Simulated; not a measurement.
# Co2O2, PBE: a self-consistent calculation at fixed positions

Program: an electronic-structure code (development build), plane waves with its own PAW datasets. The cell is a known structure type with other elements put in, at an estimated volume. It was generated, and needn't be a real material.

## Input

Lengths are in Å, energies in eV and positions fractional. Keys for the starting density, mixing and convergence are left out.

```yaml
crystal:
  lattice:
    - [4.37532603, 2.18766302, 2.18766302]
    - [2.18766302, 4.37532603, 2.18766302]
    - [2.18766302, 2.18766302, 4.37532603]
  atoms:
    - { symbol: Co, position: [0.0, 0.0, 0.0], spin: 3.0 }
    - { symbol: Co, position: [0.5, 0.5, 0.5], spin: 3.0 }
    - { symbol: O, position: [0.25, 0.25, 0.25] }
    - { symbol: O, position: [0.75, 0.75, 0.75] }
kpoints:
  mp_grid: { grid: [7, 7, 7], shift: [0.0, 0.0, 0.0] }
magnetization:
  spin_polarized: true
scf:
  occupations: { method: fermi_dirac }
hamiltonian:
  pseudopotentials: { kind: paw }
  xc: pbe
basis:
  ecutwfc: 420
```

## Result

- Free energy: -11384.3890 eV per cell, -2846.0973 eV per atom (its zero depends on the PAW datasets)
- Energy extrapolated to zero smearing: -11384.2834 eV per cell
- Valence electrons: 46
- k-points at the start of the run: 172 (the crystal's symmetry wasn't imposed)
- Spin: collinear
- Total spin moment of the cell: about 0.0 μB

Electrons near each atom are the smooth valence density's integral over a sphere (radii in Å: Co 1.39, O 0.95). The spheres may overlap, only waves up to 11 Å⁻¹ are summed, and the values aren't ionic charges. The spin moments are the program's own, from other spheres that don't overlap.

| Atom | Electrons | Spin moment, μB |
|---|---|---|
| Co 1 | 16.23 | 2.42 |
| Co 2 | 16.23 | -2.42 |
| O 3 | 5.68 | 0.00 |
| O 4 | 5.68 | 0.00 |

Long-wave Fourier components of the smooth valence density, as its integral over the cell times exp(-iG·r), in electrons:

| h k l | d, Å | Re | Im |
|---|---|---|---|
| 2 2 2 | 2.526 | 14.9 | 0.00 |
| 1 1 0 | 2.526 | 14.9 | 0.00 |
| 0 1 1 | 2.526 | 14.9 | 0.00 |
| 1 0 1 | 2.526 | 14.9 | 0.00 |
| 1 1 2 | 2.188 | 27.3 | 0.00 |
| 1 2 1 | 2.188 | 27.3 | 0.00 |
| 2 1 1 | 2.188 | 27.3 | 0.00 |
| 2 3 3 | 1.547 | 18.7 | 0.00 |
| 3 2 3 | 1.547 | 18.7 | 0.00 |
| 3 3 2 | 1.547 | 18.7 | 0.00 |
| 0 1 -1 | 1.547 | 18.6 | 0.00 |
| 1 0 -1 | 1.547 | 18.6 | 0.00 |
| 1 -1 0 | 1.547 | 18.6 | 0.00 |
| 3 3 4 | 1.319 | 9.42 | 0.00 |

This state isn't known to be the ground state.
